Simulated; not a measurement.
# Hg2F2Lu2Br2O2, a composed functional: a self-consistent calculation at fixed positions

Program: an electronic-structure code (development build), plane waves with its own PAW datasets. The cell is a stack of two films. It was generated, and needn't be a real material.

## Input

Lengths are in Å, energies in eV and positions fractional. Keys for the starting density, mixing and convergence are left out.

```yaml
crystal:
  lattice:
    - [3.427382, -0.000993, -0.006298]
    - [-0.001135, 3.908907, -0.008979]
    - [-0.028649, -0.035714, 15.55788]
  atoms:
    - { symbol: Hg, position: [0.917574, 0.055181, 0.152437] }
    - { symbol: Hg, position: [0.872097, 0.013243, 0.305491] }
    - { symbol: F, position: [0.412808, 0.498523, 0.033903] }
    - { symbol: F, position: [0.446234, 0.543376, 0.231121] }
    - { symbol: Lu, position: [0.598043, 0.932682, 0.59647] }
    - { symbol: Lu, position: [0.105419, 0.439282, 0.749863] }
    - { symbol: Br, position: [0.100606, 0.399853, 0.474911] }
    - { symbol: Br, position: [0.622883, 0.935296, 0.864034] }
    - { symbol: O, position: [0.635323, 0.408478, 0.667801] }
    - { symbol: O, position: [0.130248, 0.940038, 0.682376] }
kpoints:
  mp_grid: { grid: [5, 5, 2], shift: [0.5, 0.0, 0.5] }
magnetization:
  spin_polarized: false
scf:
  occupations: { method: fermi_dirac }
  lower_state_search: "off"
hamiltonian:
  pseudopotentials: { kind: paw }
  xc: { exchange: { rpbe: 0.24, slater: 0.76 }, correlation: pbe }
basis:
  ecutwfc: 420
```

## Result

- Free energy: -64094.8743 eV per cell, -6409.4874 eV per atom (its zero depends on the PAW datasets)
- Energy extrapolated to zero smearing: -64094.8549 eV per cell
- Valence electrons: 130
- k-points at the start of the run: 25
- Spin: not polarised

Electrons near each atom are the smooth valence density's integral over a sphere (radii in Å: Hg 1.40, F 0.96, Lu 1.40, Br 1.40, O 0.95). The spheres may overlap, only waves up to 11 Å⁻¹ are summed, and the values aren't ionic charges.

| Atom | Electrons |
|---|---|
| Hg 1 | 18.37 |
| Hg 2 | 18.55 |
| F 3 | 6.46 |
| F 4 | 6.55 |
| Lu 5 | 23.08 |
| Lu 6 | 23.12 |
| Br 7 | 6.01 |
| Br 8 | 6.00 |
| O 9 | 5.75 |
| O 10 | 5.73 |

Long-wave Fourier components of the smooth valence density, as its integral over the cell times exp(-iG·r), in electrons:

| h k l | d, Å | Re | Im |
|---|---|---|---|
| 0 0 1 | 15.558 | -15.5 | 10.3 |
| 0 0 2 | 7.779 | -37.7 | -33.0 |
| 0 0 3 | 5.186 | 8.73 | 4.39 |
| 0 1 0 | 3.909 | 17.3 | -5.66 |
| 0 0 4 | 3.889 | 1.90 | -8.77 |
| 0 1 -1 | 3.795 | -10.6 | 17.0 |
| 0 1 1 | 3.787 | -14.2 | -26.5 |
| 0 1 -2 | 3.499 | 1.87 | 21.3 |
| 0 1 2 | 3.486 | 6.07 | -4.46 |
| 1 0 0 | 3.427 | 10.9 | 11.5 |
| 1 0 -1 | 3.350 | -9.06 | 0.08 |
| 1 0 1 | 3.345 | 21.3 | -16.2 |
| 1 0 -2 | 3.141 | -33.5 | -8.08 |
| 1 0 2 | 3.132 | -19.9 | 13.4 |

This state isn't known to be the ground state.
